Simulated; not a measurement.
# C4Si4Tb2, a composed functional: a self-consistent calculation at fixed positions

Program: an electronic-structure code (development build), plane waves with its own PAW datasets. The cell is a known structure type with other elements put in, then strained and with its atoms displaced. It was generated, and needn't be a real material.

## Input

Lengths are in Å, energies in eV and positions fractional. Keys for the starting density, mixing and convergence are left out.

```yaml
crystal:
  lattice:
    - [6.073585, -0.044397, -0.003041]
    - [-0.044397, 6.093855, 0.043822]
    - [-0.002038, 0.029369, 4.031842]
  atoms:
    - { symbol: C, position: [0.168765, 0.677241, 0.503447] }
    - { symbol: C, position: [0.347744, 0.170365, 0.510083] }
    - { symbol: C, position: [0.832875, 0.361163, 0.513151] }
    - { symbol: C, position: [0.658043, 0.836627, 0.505064] }
    - { symbol: Si, position: [0.36629, 0.877388, 0.493863] }
    - { symbol: Si, position: [0.126972, 0.362807, 0.519482] }
    - { symbol: Si, position: [0.64188, 0.159945, 0.503246] }
    - { symbol: Si, position: [0.859009, 0.640236, 0.502249] }
    - { symbol: Tb, position: [0.985109, 0.997691, 0.011805] }
    - { symbol: Tb, position: [0.494611, 0.486409, 0.018011] }
kpoints:
  mp_grid: { grid: [3, 3, 5], shift: [0.0, 0.5, 0.0] }
magnetization:
  spin_polarized: false
scf:
  occupations: { method: fermi_dirac }
  lower_state_search: standard
hamiltonian:
  pseudopotentials: { kind: paw }
  xc: { exchange: r2scan, correlation: pbe }
basis:
  ecutwfc: 500
```

## Result

- Free energy: -23461.2156 eV per cell, -2346.1216 eV per atom (its zero depends on the PAW datasets)
- Energy extrapolated to zero smearing: -23461.0580 eV per cell
- Valence electrons: 70
- k-points at the start of the run: 23
- Spin: not polarised

Electrons near each atom are the smooth valence density's integral over a sphere (radii in Å: C 1.06, Si 1.40, Tb 1.40). The spheres may overlap, only waves up to 11 Å⁻¹ are summed, and the values aren't ionic charges.

| Atom | Electrons |
|---|---|
| C 1 | 4.12 |
| C 2 | 4.22 |
| C 3 | 4.40 |
| C 4 | 4.15 |
| Si 5 | 4.88 |
| Si 6 | 4.52 |
| Si 7 | 4.74 |
| Si 8 | 4.89 |
| Tb 9 | 16.83 |
| Tb 10 | 16.83 |

Long-wave Fourier components of the smooth valence density, as its integral over the cell times exp(-iG·r), in electrons:

| h k l | d, Å | Re | Im |
|---|---|---|---|
| 0 1 0 | 6.093 | -0.38 | -1.19 |
| 1 0 0 | 6.073 | -0.44 | 1.33 |
| 1 -1 0 | 4.333 | 21.6 | -0.70 |
| 1 1 0 | 4.270 | 21.6 | 2.98 |
| 0 0 1 | 4.032 | 8.29 | -1.82 |
| 0 1 1 | 3.385 | 0.67 | -0.79 |
| 1 0 -1 | 3.360 | 0.33 | -0.09 |
| 1 0 1 | 3.357 | 0.44 | 1.23 |
| 0 1 -1 | 3.340 | 0.05 | -1.37 |
| 0 2 0 | 3.046 | 17.9 | 3.08 |
| 2 0 0 | 3.037 | 18.1 | 3.02 |
| 1 -1 -1 | 2.968 | 27.4 | 3.37 |
| 1 1 1 | 2.946 | 27.1 | 0.47 |
| 1 -1 1 | 2.936 | 26.9 | -1.14 |

This state isn't known to be the ground state.
